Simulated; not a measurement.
# NaBr6YCs2, a composed functional: a self-consistent calculation at fixed positions

Program: an electronic-structure code (development build), plane waves with its own PAW datasets. The cell is disordered. It was generated, and needn't be a real material.

## Input

Lengths are in Å, energies in eV and positions fractional. Keys for the starting density, mixing and convergence are left out.

```yaml
crystal:
  lattice:
    - [6.481152, -0.736655, 0.34868]
    - [-0.366752, 9.174202, 0.077122]
    - [-0.046452, 0.4566, 6.325393]
  atoms:
    - { symbol: Na, position: [0.785181, 0.160554, 0.042453] }
    - { symbol: Br, position: [0.147457, 0.865761, 0.391976] }
    - { symbol: Br, position: [0.759062, 0.832758, 0.216701] }
    - { symbol: Br, position: [0.242221, 0.107919, 0.065521] }
    - { symbol: Br, position: [0.535276, 0.590952, 0.468693] }
    - { symbol: Br, position: [0.772642, 0.497548, 0.009569] }
    - { symbol: Br, position: [0.461688, 0.30932, 0.318075] }
    - { symbol: "Y", position: [0.576198, 0.015195, 0.58037] }
    - { symbol: Cs, position: [0.973739, 0.397438, 0.513112] }
    - { symbol: Cs, position: [0.309595, 0.663609, 0.968998] }
kpoints:
  mp_grid: { grid: [3, 2, 3], shift: [0.0, 0.0, 0.0] }
magnetization:
  spin_polarized: false
scf:
  occupations: { method: fermi_dirac, width: 0.0169 }
  lower_state_search: "off"
hamiltonian:
  pseudopotentials: { kind: paw }
  xc: { exchange: { slater: 0.86, rpw86: 0.14 }, correlation: pbe }
basis:
  ecutwfc: 420
```

## Result

- Free energy: -32220.0482 eV per cell, -3222.0048 eV per atom (its zero depends on the PAW datasets)
- Energy extrapolated to zero smearing: -32220.0452 eV per cell
- Valence electrons: 80
- k-points at the start of the run: 10
- Spin: not polarised

Electrons near each atom are the smooth valence density's integral over a sphere (radii in Å: Na 1.40, Br 1.40, Y 1.40, Cs 1.40). The spheres may overlap, only waves up to 11 Å⁻¹ are summed, and the values aren't ionic charges.

| Atom | Electrons |
|---|---|
| Na 1 | 8.20 |
| Br 2 | 5.98 |
| Br 3 | 5.96 |
| Br 4 | 5.97 |
| Br 5 | 5.99 |
| Br 6 | 6.02 |
| Br 7 | 5.98 |
| Y 8 | 8.54 |
| Cs 9 | 6.65 |
| Cs 10 | 6.66 |

Long-wave Fourier components of the smooth valence density, as its integral over the cell times exp(-iG·r), in electrons:

| h k l | d, Å | Re | Im |
|---|---|---|---|
| 0 1 0 | 9.041 | 2.19 | -2.32 |
| 1 0 0 | 6.448 | -8.19 | 7.64 |
| 0 0 1 | 6.313 | -0.05 | -14.4 |
| 1 -1 0 | 5.684 | -7.70 | 1.18 |
| 0 1 1 | 5.402 | -0.05 | -5.11 |
| 0 1 -1 | 4.976 | 0.69 | -1.42 |
| 1 1 0 | 4.902 | 3.98 | -2.08 |
| 1 0 1 | 4.630 | 6.59 | 1.88 |
| 0 2 0 | 4.520 | 4.26 | -4.59 |
| 1 0 -1 | 4.401 | 4.35 | 2.99 |
| 1 -1 -1 | 4.246 | 6.47 | 10.8 |
| 1 -1 1 | 4.203 | -5.69 | -9.34 |
| 1 1 1 | 4.044 | 11.8 | -5.21 |
| 1 -2 0 | 4.006 | -2.09 | -4.12 |

This state isn't known to be the ground state.
